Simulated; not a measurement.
# Ir4As8, a composed functional: a self-consistent calculation at fixed positions

Program: an electronic-structure code (development build), plane waves with its own PAW datasets. The cell is a known structure type with other elements put in, then strained and with its atoms displaced. It was generated, and needn't be a real material.

## Input

Lengths are in Å, energies in eV and positions fractional. Keys for the starting density, mixing and convergence are left out.

```yaml
crystal:
  lattice:
    - [6.689689, -0.312902, 0.027169]
    - [-0.187793, 3.988339, -0.11324]
    - [0.030845, -0.214205, 7.522859]
  atoms:
    - { symbol: Ir, position: [0.249373, 0.183382, 0.826086] }
    - { symbol: Ir, position: [0.216813, 0.800157, 0.36539] }
    - { symbol: Ir, position: [0.721238, 0.224633, 0.590969] }
    - { symbol: Ir, position: [0.71949, 0.72267, 0.071231] }
    - { symbol: As, position: [0.609417, 0.241622, 0.955749] }
    - { symbol: As, position: [0.846121, 0.783606, 0.421005] }
    - { symbol: As, position: [0.119852, 0.243098, 0.552636] }
    - { symbol: As, position: [0.38684, 0.769275, 0.028752] }
    - { symbol: As, position: [0.991493, 0.285527, 0.128617] }
    - { symbol: As, position: [0.549299, 0.773192, 0.632953] }
    - { symbol: As, position: [0.467802, 0.270976, 0.303499] }
    - { symbol: As, position: [0.037387, 0.78029, 0.836685] }
kpoints:
  mp_grid: { grid: [3, 5, 3], shift: [0.5, 0.5, 0.0] }
magnetization:
  spin_polarized: false
scf:
  occupations: { method: fermi_dirac }
  lower_state_search: "off"
hamiltonian:
  pseudopotentials: { kind: paw }
  xc: { exchange: r2scan, correlation: pbe }
basis:
  ecutwfc: 500
```

## Result

- Free energy: -86691.1354 eV per cell, -7224.2613 eV per atom (its zero depends on the PAW datasets)
- Energy extrapolated to zero smearing: -86691.0538 eV per cell
- Valence electrons: 188
- k-points at the start of the run: 23
- Spin: not polarised

Electrons near each atom are the smooth valence density's integral over a sphere (radii in Å: Ir 1.40, As 1.40). The spheres may overlap, only waves up to 11 Å⁻¹ are summed, and the values aren't ionic charges.

| Atom | Electrons |
|---|---|
| Ir 1 | 16.61 |
| Ir 2 | 16.13 |
| Ir 3 | 16.50 |
| Ir 4 | 16.53 |
| As 5 | 14.91 |
| As 6 | 14.44 |
| As 7 | 14.57 |
| As 8 | 14.56 |
| As 9 | 13.92 |
| As 10 | 14.66 |
| As 11 | 14.06 |
| As 12 | 14.64 |

Long-wave Fourier components of the smooth valence density, as its integral over the cell times exp(-iG·r), in electrons:

| h k l | d, Å | Re | Im |
|---|---|---|---|
| 0 0 1 | 7.514 | 2.30 | 2.08 |
| 1 0 0 | 6.668 | -5.03 | 0.43 |
| 1 0 1 | 4.997 | -6.28 | -0.25 |
| 1 0 -1 | 4.977 | -11.2 | -1.22 |
| 0 1 0 | 3.970 | 13.5 | 0.19 |
| 0 0 2 | 3.757 | 23.7 | 0.45 |
| 0 1 -1 | 3.595 | -12.4 | -5.19 |
| 1 -1 0 | 3.561 | 4.94 | -7.61 |
| 0 1 1 | 3.432 | 1.18 | 11.5 |
| 2 0 0 | 3.334 | -2.36 | -19.0 |
| 1 -1 1 | 3.285 | -6.77 | -1.97 |
| 1 1 0 | 3.280 | -3.86 | -6.30 |
| 1 0 2 | 3.279 | 23.2 | 26.0 |
| 1 0 -2 | 3.267 | -30.4 | 12.6 |

This state isn't known to be the ground state.
